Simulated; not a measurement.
# S, PBE: a self-consistent calculation at fixed positions

Program: an electronic-structure code (development build), plane waves with its own PAW datasets. The system is an isolated atom, molecule or cluster in a periodic box.

## Input

Lengths are in Å, energies in eV and positions fractional. Keys for the starting density, mixing and convergence are left out.

```yaml
crystal:
  lattice:
    - [9.823985, 0.0, 0.0]
    - [0.0, 9.665336, 0.0]
    - [0.0, 0.0, 10.108108]
  atoms:
    - { symbol: S, position: [0.5, 0.5, 0.5], spin: 3.0 }
kpoints:
  mp_grid: { grid: [1, 1, 1], shift: [0.0, 0.0, 0.0] }
magnetization:
  spin_polarized: true
scf:
  occupations: { method: cold, width: 0.011 }
hamiltonian:
  pseudopotentials: { kind: paw }
  xc: pbe
basis:
  ecutwfc: 420
total_charge: 1
```

## Result

- Free energy: -890.8220 eV per cell, -890.8220 eV per atom (its zero depends on the PAW datasets)
- Energy extrapolated to zero smearing: -890.8220 eV per cell
- Valence electrons: 5
- k-points at the start of the run: 1
- Spin: collinear
- Total spin moment of the cell: about 3.0 μB

Electrons near each atom are the smooth valence density's integral over a sphere (radii in Å: S 1.32). The spheres may overlap, only waves up to 11 Å⁻¹ are summed, and the values aren't ionic charges. The spin moments are the program's own, from other spheres that don't overlap.

| Atom | Electrons | Spin moment, μB |
|---|---|---|
| S 1 | 4.25 | 3.00 |

Long-wave Fourier components of the smooth valence density, as its integral over the cell times exp(-iG·r), in electrons:

| h k l | d, Å | Re | Im |
|---|---|---|---|
| 0 0 1 | 10.108 | -4.68 | 0.00 |
| 1 0 0 | 9.824 | -4.66 | 0.00 |
| 0 1 0 | 9.665 | -4.65 | 0.00 |
| 1 0 1 | 7.045 | 4.36 | 0.00 |
| 1 0 -1 | 7.045 | 4.36 | 0.00 |
| 0 1 1 | 6.986 | 4.35 | 0.00 |
| 0 1 -1 | 6.986 | 4.35 | 0.00 |
| 1 1 0 | 6.890 | 4.33 | 0.00 |
| 1 -1 0 | 6.890 | 4.33 | 0.00 |
| 1 1 1 | 5.693 | -4.05 | 0.00 |
| 1 1 -1 | 5.693 | -4.05 | 0.00 |
| 1 -1 1 | 5.693 | -4.05 | 0.00 |
| 1 -1 -1 | 5.693 | -4.05 | 0.00 |
| 0 0 2 | 5.054 | 3.83 | 0.00 |

This state isn't known to be the ground state.
